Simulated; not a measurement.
# HgI2, PBE: a self-consistent calculation at fixed positions

Program: an electronic-structure code (development build), plane waves with its own PAW datasets. The cell is a known structure type with other elements put in, at an estimated volume. It was generated, and needn't be a real material.

## Input

Lengths are in Å, energies in eV and positions fractional. Keys for the starting density, mixing and convergence are left out.

```yaml
crystal:
  lattice:
    - [4.500646, 0.0, 0.0]
    - [-2.250323, 3.897677, 0.0]
    - [0.0, 0.0, 6.648013]
  atoms:
    - { symbol: Hg, position: [0.0, 0.0, 0.0] }
    - { symbol: I, position: [0.3333, 0.6667, 0.2] }
    - { symbol: I, position: [0.6667, 0.3333, 0.8] }
kpoints:
  mp_grid: { grid: [5, 5, 3], shift: [0.0, 0.0, 0.5] }
magnetization:
  spin_polarized: false
scf:
  occupations: { method: fermi_dirac }
  lower_state_search: "off"
hamiltonian:
  pseudopotentials: { kind: paw }
  xc: pbe
basis:
  ecutwfc: 420
```

## Result

- Free energy: -28839.3642 eV per cell, -9613.1214 eV per atom (its zero depends on the PAW datasets)
- Energy extrapolated to zero smearing: -28839.3640 eV per cell
- Valence electrons: 54
- k-points at the start of the run: 24
- Spin: not polarised

Electrons near each atom are the smooth valence density's integral over a sphere (radii in Å: Hg 1.40, I 1.40). The spheres may overlap, only waves up to 11 Å⁻¹ are summed, and the values aren't ionic charges.

| Atom | Electrons |
|---|---|
| Hg 1 | 18.52 |
| I 2 | 15.12 |
| I 3 | 15.12 |

Long-wave Fourier components of the smooth valence density, as the integral over the cell of the density times exp(-iG·r), in electrons:

| h k l | d, Å | Re | Im |
|---|---|---|---|
| 0 0 1 | 6.648 | 27.1 | 0.00 |
| 0 1 0 | 3.898 | 2.61 | 0.00 |
| 1 0 0 | 3.898 | 2.61 | 0.00 |
| 1 -1 0 | 3.898 | 2.60 | 0.00 |
| 0 1 1 | 3.362 | 28.4 | 0.00 |
| 0 1 -1 | 3.362 | -8.11 | 0.00 |
| 1 0 1 | 3.362 | -8.11 | 0.00 |
| 1 0 -1 | 3.362 | 28.4 | 0.00 |
| 1 -1 1 | 3.362 | 28.4 | 0.00 |
| 1 -1 -1 | 3.362 | -8.11 | 0.00 |
| 0 0 2 | 3.324 | -4.13 | 0.00 |
| 0 1 2 | 2.529 | 26.3 | 0.00 |
| 0 1 -2 | 2.529 | 8.75 | 0.00 |
| 1 0 2 | 2.529 | 8.75 | 0.00 |

This state isn't known to be the ground state.
